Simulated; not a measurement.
# CsCl3Hg, r2SCAN: a self-consistent calculation at fixed positions

Program: an electronic-structure code (development build), plane waves with its own PAW datasets. The cell is a crystal's, with a point defect. It was generated, and needn't be a real material.

## Input

Lengths are in Å, energies in eV and positions fractional. Keys for the starting density, mixing and convergence are left out.

```yaml
crystal:
  lattice:
    - [5.401271, -0.035647, -0.042749]
    - [-0.035647, 5.505899, 0.035708]
    - [-0.042749, 0.035708, 5.570687]
  atoms:
    - { symbol: Cs, position: [0.992245, 0.992156, 0.991653] }
    - { symbol: Cl, position: [0.498491, 0.501795, 0.49677] }
    - { symbol: Cl, position: [0.000996, 0.511668, 0.500646] }
    - { symbol: Cl, position: [0.509901, 0.983072, 0.491755] }
    - { symbol: Hg, position: [0.504125, 0.517089, 0.985175] }
kpoints:
  mp_grid: { grid: [4, 3, 3], shift: [0.0, 0.5, 0.5] }
magnetization:
  spin_polarized: false
scf:
  occupations: { method: fermi_dirac }
  lower_state_search: "off"
hamiltonian:
  pseudopotentials: { kind: paw }
  xc: r2scan
basis:
  ecutwfc: 500
```

## Result

- Free energy: -22767.5928 eV per cell, -4553.5186 eV per atom (its zero depends on the PAW datasets)
- Energy extrapolated to zero smearing: -22767.5168 eV per cell
- Valence electrons: 50
- k-points at the start of the run: 19
- Spin: not polarised

Electrons near each atom are the smooth valence density's integral over a sphere (radii in Å: Cs 1.40, Cl 1.28, Hg 1.40). The spheres may overlap, only waves up to 11 Å⁻¹ are summed, and the values aren't ionic charges.

| Atom | Electrons |
|---|---|
| Cs 1 | 6.66 |
| Cl 2 | 6.03 |
| Cl 3 | 6.11 |
| Cl 4 | 6.09 |
| Hg 5 | 18.47 |

Long-wave Fourier components of the smooth valence density, as the integral over the cell of the density times exp(-iG·r), in electrons:

| h k l | d, Å | Re | Im |
|---|---|---|---|
| 0 0 1 | 5.570 | 5.80 | 1.51 |
| 0 1 0 | 5.505 | -16.5 | 3.24 |
| 1 0 0 | 5.400 | -16.5 | 1.01 |
| 0 1 1 | 3.941 | -5.84 | -0.37 |
| 1 0 -1 | 3.908 | -5.84 | 1.18 |
| 0 1 -1 | 3.891 | -5.59 | 2.25 |
| 1 -1 0 | 3.880 | 14.5 | 1.76 |
| 1 0 1 | 3.848 | -5.93 | -0.40 |
| 1 1 0 | 3.830 | 14.3 | -1.37 |
| 1 -1 -1 | 3.214 | 20.5 | -0.88 |
| 1 1 -1 | 3.159 | 19.9 | -3.02 |
| 1 -1 1 | 3.154 | 20.0 | 2.10 |
| 1 1 1 | 3.153 | 20.1 | -0.08 |
| 0 0 2 | 2.785 | 23.1 | 2.83 |

This state isn't known to be the ground state.
